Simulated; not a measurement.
# Pt8Sn8Fe8, a composed functional: a self-consistent calculation at fixed positions

Program: an electronic-structure code (development build), plane waves with its own PAW datasets. The cell is disordered. It was generated, and needn't be a real material.

## Input

Lengths are in Å, energies in eV and positions fractional. Keys for the starting density, mixing and convergence are left out.

```yaml
crystal:
  lattice:
    - [8.500882, -0.527055, -1.791084]
    - [-2.346153, 7.577577, 1.288101]
    - [-0.399858, -1.132023, 8.84698]
  atoms:
    - { symbol: Pt, position: [0.509927, 0.420556, 0.109365] }
    - { symbol: Pt, position: [0.838246, 0.642091, 0.05106] }
    - { symbol: Pt, position: [0.193223, 0.705033, 0.064782] }
    - { symbol: Pt, position: [0.552054, 0.266022, 0.8418] }
    - { symbol: Pt, position: [0.764719, 0.897012, 0.834221] }
    - { symbol: Pt, position: [0.222357, 0.406796, 0.857829] }
    - { symbol: Pt, position: [0.48508, 0.569704, 0.691464] }
    - { symbol: Pt, position: [0.125889, 0.286191, 0.324899] }
    - { symbol: Sn, position: [0.929506, 0.344362, 0.986149] }
    - { symbol: Sn, position: [0.817248, 0.364806, 0.279866] }
    - { symbol: Sn, position: [0.378694, 0.648043, 0.370383] }
    - { symbol: Sn, position: [0.062695, 0.563239, 0.561255] }
    - { symbol: Sn, position: [0.184149, 0.118642, 0.077052] }
    - { symbol: Sn, position: [0.765485, 0.210636, 0.656892] }
    - { symbol: Sn, position: [0.664815, 0.034042, 0.078114] }
    - { symbol: Sn, position: [0.736937, 0.715745, 0.37776] }
    - { symbol: Fe, position: [0.546797, 0.347583, 0.432741] }
    - { symbol: Fe, position: [0.821709, 0.574592, 0.732112] }
    - { symbol: Fe, position: [0.959863, 0.053639, 0.536281] }
    - { symbol: Fe, position: [0.099952, 0.905141, 0.801833] }
    - { symbol: Fe, position: [0.389867, 0.815596, 0.832783] }
    - { symbol: Fe, position: [0.302929, 0.080714, 0.56846] }
    - { symbol: Fe, position: [0.440892, 0.00994, 0.277194] }
    - { symbol: Fe, position: [0.099493, 0.837166, 0.312589] }
kpoints:
  mp_grid: { grid: [3, 3, 2], shift: [0.0, 0.0, 0.0] }
magnetization:
  spin_polarized: false
scf:
  occupations: { method: fermi_dirac }
  lower_state_search: "off"
hamiltonian:
  pseudopotentials: { kind: paw }
  xc: { exchange: r2scan, correlation: pbe }
basis:
  ecutwfc: 500
```

## Result

- Free energy: -184434.8495 eV per cell, -7684.7854 eV per atom (its zero depends on the PAW datasets)
- Energy extrapolated to zero smearing: -184434.1714 eV per cell
- Valence electrons: 384
- k-points at the start of the run: 10
- Spin: not polarised

Electrons near each atom are the smooth valence density's integral over a sphere (radii in Å: Pt 1.40, Sn 1.40, Fe 1.40). The spheres may overlap, only waves up to 11 Å⁻¹ are summed, and the values aren't ionic charges.

| Atom | Electrons |
|---|---|
| Pt 1 | 16.73 |
| Pt 2 | 16.75 |
| Pt 3 | 16.72 |
| Pt 4 | 16.72 |
| Pt 5 | 16.71 |
| Pt 6 | 16.70 |
| Pt 7 | 16.69 |
| Pt 8 | 16.75 |
| Sn 9 | 12.15 |
| Sn 10 | 12.14 |
| Sn 11 | 12.07 |
| Sn 12 | 12.02 |
| Sn 13 | 12.05 |
| Sn 14 | 12.10 |
| Sn 15 | 12.11 |
| Sn 16 | 12.04 |
| Fe 17 | 15.11 |
| Fe 18 | 15.12 |
| Fe 19 | 15.01 |
| Fe 20 | 15.03 |
| Fe 21 | 14.96 |
| Fe 22 | 14.91 |
| Fe 23 | 15.07 |
| Fe 24 | 15.04 |

Long-wave Fourier components of the smooth valence density, as its integral over the cell times exp(-iG·r), in electrons:

| h k l | d, Å | Re | Im |
|---|---|---|---|
| 0 0 1 | 8.659 | 14.8 | 10.8 |
| 1 0 0 | 7.836 | 0.29 | -5.76 |
| 0 1 0 | 7.443 | -16.3 | -3.51 |
| 1 -1 0 | 6.818 | 3.87 | -34.4 |
| 1 0 -1 | 6.651 | 13.6 | 6.97 |
| 1 -1 -1 | 5.859 | -5.14 | -8.28 |
| 0 1 -1 | 5.765 | 2.58 | 11.0 |
| 0 1 1 | 5.531 | -15.7 | 10.3 |
| 1 0 1 | 5.224 | -15.4 | 1.68 |
| 1 -1 1 | 4.965 | -27.2 | 12.0 |
| 1 1 0 | 4.604 | 19.8 | -2.21 |
| 1 1 -1 | 4.377 | -2.26 | 6.21 |
| 0 0 2 | 4.330 | -18.1 | 25.2 |
| 1 0 -2 | 4.241 | 9.17 | 6.56 |

This state isn't known to be the ground state.
